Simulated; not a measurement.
# Ga2P2, PBE: a self-consistent calculation at fixed positions

Program: an electronic-structure code (development build), plane waves with its own PAW datasets. The cell is disordered. It was generated, and needn't be a real material.

## Input

Lengths are in Å, energies in eV and positions fractional. Keys for the starting density, mixing and convergence are left out.

```yaml
crystal:
  lattice:
    - [4.853386, -0.370821, 0.63966]
    - [-0.505003, 4.549178, -0.416695]
    - [-0.12189, 0.226318, 4.050736]
  atoms:
    - { symbol: Ga, position: [0.517079, 0.490743, 0.197437] }
    - { symbol: Ga, position: [0.496479, 0.013092, 0.685537] }
    - { symbol: P, position: [0.00858, 0.594428, 0.542586] }
    - { symbol: P, position: [0.957912, 0.990095, 0.056888] }
kpoints:
  mp_grid: { grid: [4, 4, 5], shift: [0.5, 0.5, 0.0] }
magnetization:
  spin_polarized: false
scf:
  occupations: { method: fermi_dirac }
  lower_state_search: "off"
hamiltonian:
  pseudopotentials: { kind: paw }
  xc: pbe
basis:
  ecutwfc: 420
```

## Result

- Free energy: -9075.6371 eV per cell, -2268.9093 eV per atom (its zero depends on the PAW datasets)
- Energy extrapolated to zero smearing: -9075.6044 eV per cell
- Valence electrons: 36
- k-points at the start of the run: 40
- Spin: not polarised

Electrons near each atom are the smooth valence density's integral over a sphere (radii in Å: Ga 1.40, P 1.39). The spheres may overlap, only waves up to 11 Å⁻¹ are summed, and the values aren't ionic charges.

| Atom | Electrons |
|---|---|
| Ga 1 | 11.68 |
| Ga 2 | 11.68 |
| P 3 | 3.98 |
| P 4 | 4.00 |

Long-wave Fourier components of the smooth valence density, as its integral over the cell times exp(-iG·r), in electrons:

| h k l | d, Å | Re | Im |
|---|---|---|---|
| 1 0 0 | 4.795 | -15.4 | 1.62 |
| 0 1 0 | 4.507 | 0.51 | 0.42 |
| 0 0 1 | 4.040 | -0.80 | -0.53 |
| 1 -1 0 | 3.655 | 0.21 | -3.46 |
| 1 0 1 | 3.239 | 1.90 | 1.07 |
| 0 1 -1 | 3.029 | -3.46 | -16.6 |
| 1 1 0 | 3.007 | 0.26 | 1.70 |
| 0 1 1 | 2.988 | -3.54 | 15.1 |
| 1 0 -1 | 2.959 | -0.71 | 0.80 |
| 1 -1 1 | 2.826 | 8.60 | -16.1 |
| 1 -1 -1 | 2.607 | 8.25 | 16.7 |
| 1 1 1 | 2.470 | 6.44 | -16.0 |
| 2 0 0 | 2.397 | 17.0 | -1.04 |
| 1 1 -1 | 2.358 | 7.66 | 14.5 |

This state isn't known to be the ground state.
